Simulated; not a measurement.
# MnHg, a composed functional +U: a self-consistent calculation at fixed positions

Program: an electronic-structure code (development build), plane waves with its own PAW datasets. The cell is strained, with displaced atoms. It was generated, and needn't be a real material.

## Input

Lengths are in Å, energies in eV and positions fractional. Keys for the starting density, mixing and convergence are left out.

```yaml
crystal:
  lattice:
    - [3.430261, -0.065051, -0.022412]
    - [-0.065051, 3.380165, -0.019591]
    - [-0.022412, -0.019591, 3.295281]
  atoms:
    - { symbol: Mn, position: [0.481281, 0.4816, 0.571456] }
    - { symbol: Hg, position: [0.978326, 0.003989, 0.03676] }
kpoints:
  mp_grid: { grid: [5, 5, 6], shift: [0.0, 0.5, 0.0] }
magnetization:
  spin_polarized: false
scf:
  occupations: { method: gaussian, width: 0.1436 }
  lower_state_search: "off"
hamiltonian:
  pseudopotentials: { kind: paw }
  xc: { exchange: { slater: 0.85, pbe: 0.15 }, correlation: lyp }
  hubbard:
    projectors: all-electron-ortho-atomic
    sites: [{ species: Hg, l: d, u_eff: 5.78 }]
basis:
  ecutwfc: 420
```

## Result

- Free energy: -17296.2647 eV per cell, -8648.1323 eV per atom (its zero depends on the PAW datasets)
- Energy extrapolated to zero smearing: -17296.2305 eV per cell
- Valence electrons: 35
- k-points at the start of the run: 76
- Spin: not polarised

Electrons near each atom are the smooth valence density's integral over a sphere (radii in Å: Mn 1.40, Hg 1.40). The spheres may overlap, only waves up to 11 Å⁻¹ are summed, and the values aren't ionic charges.

| Atom | Electrons |
|---|---|
| Mn 1 | 14.03 |
| Hg 2 | 18.63 |

Eigenvalues of the Hubbard occupation matrices (for one spin):

- Hg 2 5d: 0.99 0.99 0.99 1.00 1.00

Long-wave Fourier components of the smooth valence density, as its integral over the cell times exp(-iG·r), in electrons:

| h k l | d, Å | Re | Im |
|---|---|---|---|
| 1 0 0 | 3.428 | 2.60 | 0.56 |
| 0 1 0 | 3.378 | 2.67 | -1.63 |
| 0 0 1 | 3.295 | 3.24 | 1.68 |
| 1 -1 0 | 2.454 | 19.0 | 1.66 |
| 1 0 -1 | 2.392 | 16.7 | 8.28 |
| 0 1 -1 | 2.373 | 17.0 | 6.68 |
| 1 1 0 | 2.361 | 18.1 | 3.09 |
| 1 0 1 | 2.360 | 17.9 | -3.75 |
| 0 1 1 | 2.345 | 17.5 | -5.28 |
| 1 -1 -1 | 1.969 | 0.31 | -0.34 |
| 1 -1 1 | 1.967 | 0.84 | 2.67 |
| 1 1 -1 | 1.936 | 1.27 | -2.12 |
| 1 1 1 | 1.903 | 0.11 | 0.67 |
| 2 0 0 | 1.714 | 11.8 | 3.05 |

This state isn't known to be the ground state.
